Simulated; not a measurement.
# NaZn4Nb2, r2SCAN: a self-consistent calculation at fixed positions

Program: an electronic-structure code (development build), plane waves with its own PAW datasets. The cell is a crystal's, with a point defect. It was generated, and needn't be a real material.

## Input

Lengths are in Å, energies in eV and positions fractional. Keys for the starting density, mixing and convergence are left out.

```yaml
crystal:
  lattice:
    - [2.039983, 3.469154, -0.046538]
    - [-2.038937, 3.468549, 0.049684]
    - [-0.253132, -2.307797, 10.620861]
  atoms:
    - { symbol: Na, position: [0.460002, 0.516993, 0.508518] }
    - { symbol: Zn, position: [0.159247, 0.071126, 0.27596] }
    - { symbol: Zn, position: [0.910573, 0.902923, 0.724695] }
    - { symbol: Zn, position: [0.29818, 0.337061, 0.925315] }
    - { symbol: Zn, position: [0.718193, 0.687888, 0.110981] }
    - { symbol: Nb, position: [0.81613, 0.773344, 0.329859] }
    - { symbol: Nb, position: [0.005205, 0.966967, 0.980924] }
kpoints:
  mp_grid: { grid: [5, 5, 2], shift: [0.5, 0.5, 0.0] }
magnetization:
  spin_polarized: false
scf:
  occupations: { method: fermi_dirac, width: 0.0194 }
  lower_state_search: "off"
hamiltonian:
  pseudopotentials: { kind: paw }
  xc: r2scan
basis:
  ecutwfc: 500
```

## Result

- Free energy: -23911.1509 eV per cell, -3415.8787 eV per atom (its zero depends on the PAW datasets)
- Energy extrapolated to zero smearing: -23911.1483 eV per cell
- Valence electrons: 83
- k-points at the start of the run: 26
- Spin: not polarised

Electrons near each atom are the smooth valence density's integral over a sphere (radii in Å: Na 1.40, Zn 1.40, Nb 1.40). The spheres may overlap, only waves up to 11 Å⁻¹ are summed, and the values aren't ionic charges.

| Atom | Electrons |
|---|---|
| Na 1 | 8.37 |
| Zn 2 | 11.80 |
| Zn 3 | 10.95 |
| Zn 4 | 11.73 |
| Zn 5 | 11.59 |
| Nb 6 | 11.48 |
| Nb 7 | 11.47 |

Long-wave Fourier components of the smooth valence density, as its integral over the cell times exp(-iG·r), in electrons:

| h k l | d, Å | Re | Im |
|---|---|---|---|
| 0 0 1 | 10.613 | 13.1 | -11.0 |
| 0 0 2 | 5.306 | 0.39 | 8.64 |
| 0 0 3 | 3.538 | 13.7 | 5.67 |
| 0 1 0 | 3.508 | 9.30 | 12.1 |
| 1 0 0 | 3.478 | 12.2 | 2.56 |
| 1 0 -1 | 3.461 | 3.51 | -2.88 |
| 1 1 -1 | 3.448 | 11.9 | -10.8 |
| 0 1 -1 | 3.401 | -1.83 | -2.34 |
| 1 1 0 | 3.390 | -0.88 | 7.51 |
| 0 1 1 | 3.264 | 10.3 | -4.31 |
| 1 1 -2 | 3.179 | 16.0 | 5.98 |
| 1 0 1 | 3.168 | 9.89 | -1.40 |
| 1 0 -2 | 3.131 | -27.5 | -9.86 |
| 1 1 1 | 3.047 | -27.2 | 11.2 |

This state isn't known to be the ground state.
